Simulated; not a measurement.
# GeTiS3, PBE0: a self-consistent calculation at fixed positions

Program: an electronic-structure code (development build), plane waves with its own PAW datasets. The cell is a known structure type with other elements put in, at an estimated volume. It was generated, and needn't be a real material.

## Input

Lengths are in Å, energies in eV and positions fractional. Keys for the starting density, mixing and convergence are left out.

```yaml
crystal:
  lattice:
    - [4.30045935, 0.0, 0.0]
    - [0.0, 4.30045935, 0.0]
    - [0.0, 0.0, 4.30045935]
  atoms:
    - { symbol: Ge, position: [0.0, 0.0, 0.0] }
    - { symbol: Ti, position: [0.5, 0.5, 0.5], spin: 1.0 }
    - { symbol: S, position: [0.5, 0.5, 0.0] }
    - { symbol: S, position: [0.0, 0.5, 0.5] }
    - { symbol: S, position: [0.5, 0.0, 0.5] }
kpoints:
  mp_grid: { grid: [3, 3, 3], shift: [0, 0, 0] }
magnetization:
  spin_polarized: true
scf:
  occupations: { method: fermi_dirac }
hamiltonian:
  pseudopotentials: { kind: paw }
  xc: pbe0
basis:
  ecutwfc: 420
```

## Result

The hybrid ran on the mesh above. Its free energy and density were then corrected to a 4×4×4 mesh, by adding the change that a PBE run showed between the two meshes.

- Free energy: -9503.0119 eV per cell, -1900.6024 eV per atom (its zero depends on the PAW datasets)
- Valence electrons: 44
- k-points at the start of the run: 4
- Spin: collinear
- Total spin moment of the cell: about 0.0 μB

Electrons near each atom are the smooth valence density's integral over a sphere (radii in Å: Ge 1.40, Ti 1.40, S 1.32). The spheres may overlap, only waves up to 11 Å⁻¹ are summed, and the values aren't ionic charges. The spin moments are the program's own, from other spheres that don't overlap.

| Atom | Electrons | Spin moment, μB |
|---|---|---|
| Ge 1 | 12.18 | 0.01 |
| Ti 2 | 12.52 | 0.24 |
| S 3 | 5.72 | -0.09 |
| S 4 | 5.72 | -0.09 |
| S 5 | 5.72 | -0.09 |

Long-wave Fourier components of the smooth valence density, as its integral over the cell times exp(-iG·r), in electrons:

| h k l | d, Å | Re | Im |
|---|---|---|---|
| 0 0 1 | 4.301 | -2.04 | 0.00 |
| 0 1 0 | 4.301 | -2.04 | 0.00 |
| 1 0 0 | 4.301 | -2.04 | 0.00 |
| 0 1 1 | 3.041 | 14.1 | 0.00 |
| 0 1 -1 | 3.041 | 14.1 | 0.00 |
| 1 0 1 | 3.041 | 14.1 | 0.00 |
| 1 0 -1 | 3.041 | 14.1 | 0.00 |
| 1 1 0 | 3.041 | 14.1 | 0.00 |
| 1 -1 0 | 3.041 | 14.1 | 0.00 |
| 1 1 1 | 2.483 | 7.73 | 0.00 |
| 1 1 -1 | 2.483 | 7.73 | 0.00 |
| 1 -1 1 | 2.483 | 7.73 | 0.00 |
| 1 -1 -1 | 2.483 | 7.73 | 0.00 |
| 0 0 2 | 2.150 | 16.3 | 0.00 |

This state isn't known to be the ground state. A hybrid can settle in a wrong state on a partly filled d or f shell, so these values are doubtful.
